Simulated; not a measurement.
# H2Y2Ge, a composed functional: a self-consistent calculation at fixed positions

Program: an electronic-structure code (development build), plane waves with its own PAW datasets. The cell is a crystal's, with a point defect. It was generated, and needn't be a real material.

## Input

Lengths are in Å, energies in eV and positions fractional. Keys for the starting density, mixing and convergence are left out.

```yaml
crystal:
  lattice:
    - [1.873935, 3.264601, 0.007465]
    - [-1.881336, 3.268874, -0.006699]
    - [0.023236, 0.000726, 6.193256]
  atoms:
    - { symbol: H, position: [0.32096, 0.329258, 0.597449] }
    - { symbol: H, position: [0.650371, 0.687027, 0.381806] }
    - { symbol: "Y", position: [0.339793, 0.341701, 0.220309] }
    - { symbol: "Y", position: [0.677315, 0.64822, 0.780436] }
    - { symbol: Ge, position: [0.026972, 0.996684, 0.002199] }
kpoints:
  mp_grid: { grid: [6, 6, 3], shift: [0.5, 0.5, 0.5] }
magnetization:
  spin_polarized: false
scf:
  occupations: { method: fermi_dirac }
  lower_state_search: "off"
hamiltonian:
  pseudopotentials: { kind: paw }
  xc: { exchange: slater, correlation: lyp }
basis:
  ecutwfc: 420
```

## Result

- Free energy: -11613.2058 eV per cell, -2322.6412 eV per atom (its zero depends on the PAW datasets)
- Energy extrapolated to zero smearing: -11613.1883 eV per cell
- Valence electrons: 38
- k-points at the start of the run: 54
- Spin: not polarised

Electrons near each atom are the smooth valence density's integral over a sphere (radii in Å: H 0.66, Y 1.40, Ge 1.40). The spheres may overlap, only waves up to 11 Å⁻¹ are summed, and the values aren't ionic charges.

| Atom | Electrons |
|---|---|
| H 1 | 0.60 |
| H 2 | 0.60 |
| Y 3 | 9.20 |
| Y 4 | 9.16 |
| Ge 5 | 13.82 |

Long-wave Fourier components of the smooth valence density, as its integral over the cell times exp(-iG·r), in electrons:

| h k l | d, Å | Re | Im |
|---|---|---|---|
| 0 0 1 | 6.193 | 14.7 | -0.29 |
| 1 1 0 | 3.267 | 4.24 | -1.46 |
| 0 1 0 | 3.259 | 3.00 | 0.03 |
| 1 0 0 | 3.252 | 3.69 | -1.53 |
| 0 0 2 | 3.097 | 0.16 | -0.18 |
| 0 1 -1 | 2.892 | 16.3 | 0.60 |
| 1 1 1 | 2.890 | 17.4 | -1.78 |
| 1 1 -1 | 2.889 | 1.08 | -1.13 |
| 1 0 1 | 2.888 | 1.15 | -1.00 |
| 0 1 1 | 2.876 | 1.63 | -0.19 |
| 1 0 -1 | 2.872 | 16.9 | -1.90 |
| 0 1 -2 | 2.252 | 14.7 | 0.45 |
| 1 0 2 | 2.250 | 7.85 | -1.85 |
| 1 1 2 | 2.248 | 13.8 | -1.43 |

This state isn't known to be the ground state.
